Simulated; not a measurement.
# Cu3ScS4, PBEsol with spin-orbit coupling: a self-consistent calculation at fixed positions

Program: an electronic-structure code (development build), plane waves with its own PAW datasets. The cell is a known structure type with other elements put in, then strained and with its atoms displaced. It was generated, and needn't be a real material.

## Input

Lengths are in Å, energies in eV and positions fractional. Keys for the starting density, mixing and convergence are left out.

```yaml
crystal:
  lattice:
    - [5.254233, 0.10222, 0.033088]
    - [0.10222, 5.64893, 0.003673]
    - [0.033088, 0.003673, 5.448612]
  atoms:
    - { symbol: Cu, position: [0.504667, 0.997122, 0.003132], spin: 1, spin_axis: [0.00607, 0.00067, 0.99998] }
    - { symbol: Cu, position: [0.002968, 0.501278, 0.997771], spin: 1, spin_axis: [0.00607, 0.00067, 0.99998] }
    - { symbol: Cu, position: [0.001166, 0.994172, 0.5055], spin: 1, spin_axis: [0.00607, 0.00067, 0.99998] }
    - { symbol: Sc, position: [0.002816, 0.998711, 0.998456] }
    - { symbol: S, position: [0.23953, 0.237385, 0.244604] }
    - { symbol: S, position: [0.244094, 0.754645, 0.756588] }
    - { symbol: S, position: [0.759746, 0.752783, 0.237019] }
    - { symbol: S, position: [0.758494, 0.243757, 0.751471] }
kpoints:
  mp_grid: { grid: [4, 3, 4], shift: [0.5, 0.0, 0.0] }
magnetization:
  noncollinear: true
  spin_orbit: true
scf:
  occupations: { method: fermi_dirac }
hamiltonian:
  pseudopotentials: { kind: paw_fr }
  xc: pbesol
basis:
  ecutwfc: 420
```

## Result

- Free energy: -25422.3174 eV per cell, -3177.7897 eV per atom (its zero depends on the PAW datasets)
- Energy extrapolated to zero smearing: -25422.1995 eV per cell
- Valence electrons: 92
- k-points at the start of the run: 48
- Spin: spinor wavefunctions, with every site's spin moment under 0.01 μB

Electrons near each atom are the smooth valence density's integral over a sphere (radii in Å: Cu 1.40, Sc 1.40, S 1.32). The spheres may overlap, only waves up to 11 Å⁻¹ are summed, and the values aren't ionic charges.

| Atom | Electrons |
|---|---|
| Cu 1 | 18.78 |
| Cu 2 | 18.70 |
| Cu 3 | 18.76 |
| Sc 4 | 10.48 |
| S 5 | 5.39 |
| S 6 | 5.44 |
| S 7 | 5.42 |
| S 8 | 5.39 |

Long-wave Fourier components of the smooth valence density, as its integral over the cell times exp(-iG·r), in electrons:

| h k l | d, Å | Re | Im |
|---|---|---|---|
| 0 1 0 | 5.646 | 27.3 | 1.18 |
| 0 0 1 | 5.448 | 27.0 | 0.61 |
| 1 0 0 | 5.251 | 27.0 | -0.10 |
| 0 1 1 | 3.922 | -8.15 | 0.20 |
| 1 1 0 | 3.919 | -8.11 | 0.74 |
| 0 1 -1 | 3.919 | -8.11 | 0.20 |
| 1 0 1 | 3.804 | -8.11 | 1.25 |
| 1 -1 0 | 3.775 | -8.15 | -0.09 |
| 1 0 -1 | 3.758 | -8.13 | -0.83 |
| 1 1 1 | 3.196 | -38.3 | 12.2 |
| 1 1 -1 | 3.167 | -37.8 | -11.9 |
| 1 -1 1 | 3.115 | -37.6 | -9.07 |
| 1 -1 -1 | 3.091 | -37.1 | 11.5 |
| 0 2 0 | 2.823 | 39.1 | 1.07 |

This state isn't known to be the ground state.
